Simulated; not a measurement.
# Pt4Sb8, r2SCAN: a self-consistent calculation at fixed positions

Program: an electronic-structure code (development build), plane waves with its own PAW datasets. The cell is a slab in vacuum. It was generated, and needn't be a real material.

## Input

Lengths are in Å, energies in eV and positions fractional. Keys for the starting density, mixing and convergence are left out.

```yaml
crystal:
  lattice:
    - [8.991373, 0.0, 0.0]
    - [-4.443374, 7.831338, 0.0]
    - [0.0, 0.0, 11.183284]
  atoms:
    - { symbol: Pt, position: [0.089635, 0.897278, 0.095468] }
    - { symbol: Pt, position: [0.575938, 0.90124, 0.095937] }
    - { symbol: Pt, position: [0.083976, 0.406623, 0.096632] }
    - { symbol: Pt, position: [0.577001, 0.375732, 0.10101] }
    - { symbol: Sb, position: [0.775712, 0.274576, 0.095467] }
    - { symbol: Sb, position: [0.418707, 0.330395, 0.29147] }
    - { symbol: Sb, position: [0.664411, 0.811859, 0.299704] }
    - { symbol: Sb, position: [0.141996, 0.590429, 0.281656] }
    - { symbol: Sb, position: [0.406668, 0.571141, 0.029606] }
    - { symbol: Sb, position: [0.074046, 0.15052, 0.208321] }
    - { symbol: Sb, position: [0.824572, 0.672094, 0.217422] }
    - { symbol: Sb, position: [0.346226, 0.927586, 0.210435] }
kpoints:
  mp_grid: { grid: [3, 3, 1], shift: [0.0, 0.0, 0.0] }
magnetization:
  spin_polarized: false
scf:
  occupations: { method: fermi_dirac }
  lower_state_search: "off"
hamiltonian:
  pseudopotentials: { kind: paw }
  xc: r2scan
basis:
  ecutwfc: 500
```

## Result

- Free energy: -102134.9504 eV per cell, -8511.2459 eV per atom (its zero depends on the PAW datasets)
- Energy extrapolated to zero smearing: -102134.8152 eV per cell
- Valence electrons: 192
- k-points at the start of the run: 5
- Spin: not polarised

Electrons near each atom are the smooth valence density's integral over a sphere (radii in Å: Pt 1.40, Sb 1.40). The spheres may overlap, only waves up to 11 Å⁻¹ are summed, and the values aren't ionic charges.

| Atom | Electrons |
|---|---|
| Pt 1 | 16.98 |
| Pt 2 | 16.96 |
| Pt 3 | 17.21 |
| Pt 4 | 17.12 |
| Sb 5 | 13.32 |
| Sb 6 | 13.06 |
| Sb 7 | 13.12 |
| Sb 8 | 13.04 |
| Sb 9 | 13.00 |
| Sb 10 | 13.05 |
| Sb 11 | 13.16 |
| Sb 12 | 13.16 |

Long-wave Fourier components of the smooth valence density, as its integral over the cell times exp(-iG·r), in electrons:

| h k l | d, Å | Re | Im |
|---|---|---|---|
| 0 0 1 | 11.183 | 81.8 | -133 |
| 0 1 0 | 7.831 | -12.4 | 6.11 |
| 1 0 0 | 7.820 | -9.97 | -6.68 |
| 1 -1 0 | 7.775 | 4.19 | 6.64 |
| 0 1 1 | 6.415 | 0.57 | -4.53 |
| 0 1 -1 | 6.415 | -12.8 | -9.46 |
| 1 0 1 | 6.409 | -8.75 | 1.59 |
| 1 0 -1 | 6.409 | 1.28 | -0.95 |
| 1 -1 1 | 6.384 | -11.1 | 0.19 |
| 1 -1 -1 | 6.384 | -5.98 | 10.8 |
| 0 0 2 | 5.592 | -28.6 | -73.1 |
| 0 1 2 | 4.551 | -20.9 | -15.9 |
| 0 1 -2 | 4.551 | 2.78 | -5.10 |
| 1 0 2 | 4.548 | -4.67 | -1.23 |

This state isn't known to be the ground state.
